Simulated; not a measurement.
# C2OH5F, HSE06: a self-consistent calculation at fixed positions

Program: an electronic-structure code (development build), plane waves with its own PAW datasets. The system is an isolated atom, molecule or cluster in a periodic box.

## Input

Lengths are in Å, energies in eV and positions fractional. Keys for the starting density, mixing and convergence are left out.

```yaml
crystal:
  lattice:
    - [10.734299, 0.0, 0.0]
    - [0.0, 11.305045, 0.0]
    - [0.0, 0.0, 10.904244]
  atoms:
    - { symbol: C, position: [0.466681934, 0.492100804, 0.54423804] }
    - { symbol: O, position: [0.465682754, 0.371672951, 0.533621977] }
    - { symbol: C, position: [0.555762141, 0.545859592, 0.45673611] }
    - { symbol: H, position: [0.369274937, 0.526936332, 0.529677765] }
    - { symbol: H, position: [0.493787479, 0.514587671, 0.636480298] }
    - { symbol: H, position: [0.431776758, 0.350631727, 0.451972597] }
    - { symbol: F, position: [0.592501134, 0.649368273, 0.493338741] }
    - { symbol: H, position: [0.630725063, 0.485342957, 0.439800927] }
    - { symbol: H, position: [0.50945338, 0.555761393, 0.363519702] }
kpoints:
  mp_grid: { grid: [1, 1, 1], shift: [0, 0, 0] }
magnetization:
  spin_polarized: false
scf:
  occupations: { method: fixed }
hamiltonian:
  pseudopotentials: { kind: paw }
  xc: hse06
basis:
  ecutwfc: 420
```

## Result

- Free energy: -1956.1475 eV per cell, -217.3497 eV per atom (its zero depends on the PAW datasets)
- Valence electrons: 26
- k-points at the start of the run: 1
- Spin: not polarised

Electrons near each atom are the smooth valence density's integral over a sphere (radii in Å: C 1.06, O 0.95, H 0.66, F 0.96). The spheres may overlap, only waves up to 11 Å⁻¹ are summed, and the values aren't ionic charges.

| Atom | Electrons |
|---|---|
| C 1 | 5.01 |
| O 2 | 6.03 |
| C 3 | 5.25 |
| H 4 | 0.86 |
| H 5 | 0.91 |
| H 6 | 1.00 |
| F 7 | 6.95 |
| H 8 | 0.92 |
| H 9 | 0.85 |

Long-wave Fourier components of the smooth valence density, as its integral over the cell times exp(-iG·r), in electrons:

| h k l | d, Å | Re | Im |
|---|---|---|---|
| 0 1 0 | 11.305 | -19.9 | 1.96 |
| 0 0 1 | 10.904 | -24.0 | 0.67 |
| 1 0 0 | 10.734 | -22.9 | 2.75 |
| 0 1 1 | 7.848 | 19.6 | -2.37 |
| 0 1 -1 | 7.848 | 16.7 | -1.37 |
| 1 1 0 | 7.784 | 13.1 | -2.68 |
| 1 -1 0 | 7.784 | 22.0 | -0.52 |
| 1 0 1 | 7.650 | 22.4 | -3.42 |
| 1 0 -1 | 7.650 | 19.7 | -1.91 |
| 1 1 1 | 6.335 | -14.3 | 3.21 |
| 1 1 -1 | 6.335 | -9.23 | 1.89 |
| 1 -1 1 | 6.335 | -20.1 | 1.02 |
| 1 -1 -1 | 6.335 | -20.5 | 0.01 |
| 0 2 0 | 5.652 | 6.78 | -2.25 |

This state isn't known to be the ground state.
